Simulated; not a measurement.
# Fe8B8, PBE: a self-consistent calculation at fixed positions

Program: an electronic-structure code (development build), plane waves with its own PAW datasets. The cell matches entry 4003012 of the Crystallography Open Database, at 1.037 times its volume per atom.

## Input

Lengths are in Å, energies in eV and positions fractional. Keys for the starting density, mixing and convergence are left out.

```yaml
crystal:
  lattice:
    - [5.56940318, 0.0, 0.0]
    - [0.0, 5.96872522, 0.0]
    - [0.0, 0.0, 4.10932534]
  atoms:
    - { symbol: Fe, position: [0.17709, 0.125, 0.11988], spin: 4.0 }
    - { symbol: Fe, position: [0.17709, 0.625, 0.11988], spin: 4.0 }
    - { symbol: Fe, position: [0.32291, 0.375, 0.61988], spin: 4.0 }
    - { symbol: Fe, position: [0.32291, 0.875, 0.61988], spin: 4.0 }
    - { symbol: Fe, position: [0.67709, 0.125, 0.38012], spin: 4.0 }
    - { symbol: Fe, position: [0.67709, 0.625, 0.38012], spin: 4.0 }
    - { symbol: Fe, position: [0.82291, 0.375, 0.88012], spin: 4.0 }
    - { symbol: Fe, position: [0.82291, 0.875, 0.88012], spin: 4.0 }
    - { symbol: B, position: [0.0363, 0.125, 0.6141] }
    - { symbol: B, position: [0.0363, 0.625, 0.6141] }
    - { symbol: B, position: [0.4637, 0.375, 0.1141] }
    - { symbol: B, position: [0.4637, 0.875, 0.1141] }
    - { symbol: B, position: [0.5363, 0.125, 0.8859] }
    - { symbol: B, position: [0.5363, 0.625, 0.8859] }
    - { symbol: B, position: [0.9637, 0.375, 0.3859] }
    - { symbol: B, position: [0.9637, 0.875, 0.3859] }
kpoints:
  mp_grid: { grid: [3, 3, 5], shift: [0.5, 0.0, 0.0] }
magnetization:
  spin_polarized: true
scf:
  occupations: { method: fermi_dirac }
hamiltonian:
  pseudopotentials: { kind: paw }
  xc: pbe
basis:
  ecutwfc: 420
```

## Result

- Free energy: -37096.8920 eV per cell, -2318.5558 eV per atom (its zero depends on the PAW datasets)
- Energy extrapolated to zero smearing: -37096.6651 eV per cell
- Valence electrons: 152
- k-points at the start of the run: 12
- Spin: collinear
- Total spin moment of the cell: about 10.5 μB

Electrons near each atom are the smooth valence density's integral over a sphere (radii in Å: Fe 1.40, B 1.15). The spheres may overlap, only waves up to 11 Å⁻¹ are summed, and the values aren't ionic charges. The spin moments are the program's own, from other spheres that don't overlap.

| Atom | Electrons | Spin moment, μB |
|---|---|---|
| Fe 1 | 16.30 | 1.36 |
| Fe 2 | 16.30 | 1.36 |
| Fe 3 | 16.30 | 1.36 |
| Fe 4 | 16.30 | 1.36 |
| Fe 5 | 16.30 | 1.36 |
| Fe 6 | 16.30 | 1.36 |
| Fe 7 | 16.30 | 1.36 |
| Fe 8 | 16.30 | 1.36 |
| B 9 | 3.28 | -0.05 |
| B 10 | 3.28 | -0.05 |
| B 11 | 3.28 | -0.05 |
| B 12 | 3.28 | -0.05 |
| B 13 | 3.28 | -0.05 |
| B 14 | 3.28 | -0.05 |
| B 15 | 3.28 | -0.05 |
| B 16 | 3.28 | -0.05 |

Long-wave Fourier components of the smooth valence density, as its integral over the cell times exp(-iG·r), in electrons:

| h k l | d, Å | Re | Im |
|---|---|---|---|
| 1 0 1 | 3.307 | 21.9 | 0.00 |
| 1 0 -1 | 3.307 | 21.9 | 0.00 |
| 2 0 0 | 2.785 | -44.5 | 0.00 |
| 0 2 1 | 2.415 | -49.3 | 0.00 |
| 0 2 -1 | 2.415 | 49.3 | 0.00 |
| 2 0 1 | 2.305 | -39.4 | 0.00 |
| 2 0 -1 | 2.305 | 39.4 | 0.00 |
| 1 2 1 | 2.216 | -47.2 | 0.00 |
| 1 2 -1 | 2.216 | -47.2 | 0.00 |
| 1 -2 1 | 2.216 | 47.2 | 0.00 |
| 1 -2 -1 | 2.216 | 47.2 | 0.00 |
| 0 0 2 | 2.055 | 5.04 | 0.00 |
| 2 2 0 | 2.036 | -55.9 | 0.00 |
| 2 -2 0 | 2.036 | 55.9 | 0.00 |

This state isn't known to be the ground state.
